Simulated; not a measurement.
# Si6Zr3Ru4, a composed functional: a self-consistent calculation at fixed positions

Program: an electronic-structure code (development build), plane waves with its own PAW datasets. The cell is a known structure type with other elements put in, then strained and with its atoms displaced. It was generated, and needn't be a real material.

## Input

Lengths are in Å, energies in eV and positions fractional. Keys for the starting density, mixing and convergence are left out.

```yaml
crystal:
  lattice:
    - [-0.015157, 3.813963, 0.028045]
    - [3.820227, -0.015157, -0.087043]
    - [2.231133, 1.793528, -14.536906]
  atoms:
    - { symbol: Si, position: [0.874745, 0.891072, 0.295883] }
    - { symbol: Si, position: [0.12431, 0.108043, 0.705424] }
    - { symbol: Zr, position: [0.917217, 0.958396, 0.008839] }
    - { symbol: Si, position: [0.725485, 0.287767, 0.497099] }
    - { symbol: Si, position: [0.173931, 0.706052, 0.500631] }
    - { symbol: Si, position: [0.467194, 0.473508, 0.065878] }
    - { symbol: Si, position: [0.518684, 0.533763, 0.926591] }
    - { symbol: Ru, position: [0.589083, 0.071384, 0.831034] }
    - { symbol: Ru, position: [0.005763, 0.53188, 0.828623] }
    - { symbol: Ru, position: [0.422243, 0.927512, 0.18661] }
    - { symbol: Ru, position: [0.922071, 0.475955, 0.191677] }
    - { symbol: Zr, position: [0.279597, 0.307172, 0.346851] }
    - { symbol: Zr, position: [0.714001, 0.723745, 0.636955] }
kpoints:
  mp_grid: { grid: [5, 5, 2], shift: [0.5, 0.0, 0.5] }
magnetization:
  spin_polarized: false
scf:
  occupations: { method: gaussian, width: 0.0117 }
  lower_state_search: "off"
hamiltonian:
  pseudopotentials: { kind: paw }
  xc: { exchange: r2scan, correlation: pbe }
basis:
  ecutwfc: 500
```

## Result

- Free energy: -39981.7867 eV per cell, -3075.5221 eV per atom (its zero depends on the PAW datasets)
- Energy extrapolated to zero smearing: -39981.7862 eV per cell
- Valence electrons: 124
- k-points at the start of the run: 25
- Spin: not polarised

Electrons near each atom are the smooth valence density's integral over a sphere (radii in Å: Si 1.40, Zr 1.40, Ru 1.40). The spheres may overlap, only waves up to 11 Å⁻¹ are summed, and the values aren't ionic charges.

| Atom | Electrons |
|---|---|
| Si 1 | 3.93 |
| Si 2 | 3.53 |
| Zr 3 | 10.05 |
| Si 4 | 3.43 |
| Si 5 | 3.46 |
| Si 6 | 4.10 |
| Si 7 | 4.56 |
| Ru 8 | 15.51 |
| Ru 9 | 15.52 |
| Ru 10 | 15.41 |
| Ru 11 | 15.44 |
| Zr 12 | 10.11 |
| Zr 13 | 10.09 |

Long-wave Fourier components of the smooth valence density, as its integral over the cell times exp(-iG·r), in electrons:

| h k l | d, Å | Re | Im |
|---|---|---|---|
| 0 0 1 | 14.495 | 21.2 | -2.84 |
| 0 0 2 | 7.247 | -26.4 | 3.05 |
| 0 0 3 | 4.832 | -25.0 | 10.0 |
| 0 1 1 | 3.807 | 1.92 | 2.22 |
| 1 0 0 | 3.788 | 4.77 | 9.50 |
| 1 0 1 | 3.774 | -9.97 | 6.40 |
| 0 1 0 | 3.763 | -0.23 | 3.05 |
| 0 0 4 | 3.624 | -9.75 | -2.12 |
| 0 1 2 | 3.607 | 21.2 | -0.16 |
| 1 0 -1 | 3.565 | 17.5 | 4.36 |
| 1 0 2 | 3.530 | 8.57 | 3.09 |
| 0 1 -1 | 3.497 | 9.38 | 0.21 |
| 0 1 3 | 3.257 | -1.36 | -1.03 |
| 1 0 -2 | 3.207 | -4.77 | 0.48 |

This state isn't known to be the ground state.
